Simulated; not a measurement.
# CsZn4As3, r2SCAN: a self-consistent calculation at fixed positions

Program: an electronic-structure code (development build), plane waves with its own PAW datasets. The cell is a known structure type with other elements put in, at an estimated volume. It was generated, and needn't be a real material.

## Input

Lengths are in Å, energies in eV and positions fractional. Keys for the starting density, mixing and convergence are left out.

```yaml
crystal:
  lattice:
    - [4.215614, 0.0, 0.0]
    - [0.0, 4.215614, 0.0]
    - [0.0, 0.0, 10.107542]
  atoms:
    - { symbol: Cs, position: [0.0, 0.0, 0.5] }
    - { symbol: Zn, position: [0.0, 0.5, 0.16323] }
    - { symbol: Zn, position: [0.5, 0.0, 0.16323] }
    - { symbol: Zn, position: [0.0, 0.5, 0.83677] }
    - { symbol: Zn, position: [0.5, 0.0, 0.83677] }
    - { symbol: As, position: [0.5, 0.5, 0.3015] }
    - { symbol: As, position: [0.5, 0.5, 0.6985] }
    - { symbol: As, position: [0.0, 0.0, 0.0] }
kpoints:
  mp_grid: { grid: [4, 4, 2], shift: [0.0, 0.0, 0.0] }
magnetization:
  spin_polarized: false
scf:
  occupations: { method: methfessel_paxton, width: 0.2219 }
  lower_state_search: "off"
hamiltonian:
  pseudopotentials: { kind: paw }
  xc: r2scan
basis:
  ecutwfc: 500
```

## Result

- Free energy: -33585.2212 eV per cell, -4198.1526 eV per atom (its zero depends on the PAW datasets)
- Energy extrapolated to zero smearing: -33585.2211 eV per cell
- Valence electrons: 102
- k-points at the start of the run: 12
- Spin: not polarised

Electrons near each atom are the smooth valence density's integral over a sphere (radii in Å: Cs 1.40, Zn 1.40, As 1.40). The spheres may overlap, only waves up to 11 Å⁻¹ are summed, and the values aren't ionic charges.

| Atom | Electrons |
|---|---|
| Cs 1 | 6.71 |
| Zn 2 | 11.21 |
| Zn 3 | 11.21 |
| Zn 4 | 11.21 |
| Zn 5 | 11.21 |
| As 6 | 14.23 |
| As 7 | 14.23 |
| As 8 | 14.25 |

Long-wave Fourier components of the smooth valence density, as its integral over the cell times exp(-iG·r), in electrons:

| h k l | d, Å | Re | Im |
|---|---|---|---|
| 0 0 1 | 10.107 | 21.1 | 0.00 |
| 0 0 2 | 5.054 | -21.0 | 0.00 |
| 0 1 0 | 4.216 | -7.30 | 0.00 |
| 1 0 0 | 4.216 | -7.30 | 0.00 |
| 0 1 1 | 3.891 | 14.6 | 0.00 |
| 0 1 -1 | 3.891 | 14.6 | 0.00 |
| 1 0 1 | 3.891 | 14.6 | 0.00 |
| 1 0 -1 | 3.891 | 14.6 | 0.00 |
| 0 0 3 | 3.369 | -10.5 | 0.00 |
| 0 1 2 | 3.237 | 31.0 | 0.00 |
| 0 1 -2 | 3.237 | 31.0 | 0.00 |
| 1 0 2 | 3.237 | 31.0 | 0.00 |
| 1 0 -2 | 3.237 | 31.0 | 0.00 |
| 1 1 0 | 2.981 | -0.40 | 0.00 |

This state isn't known to be the ground state.
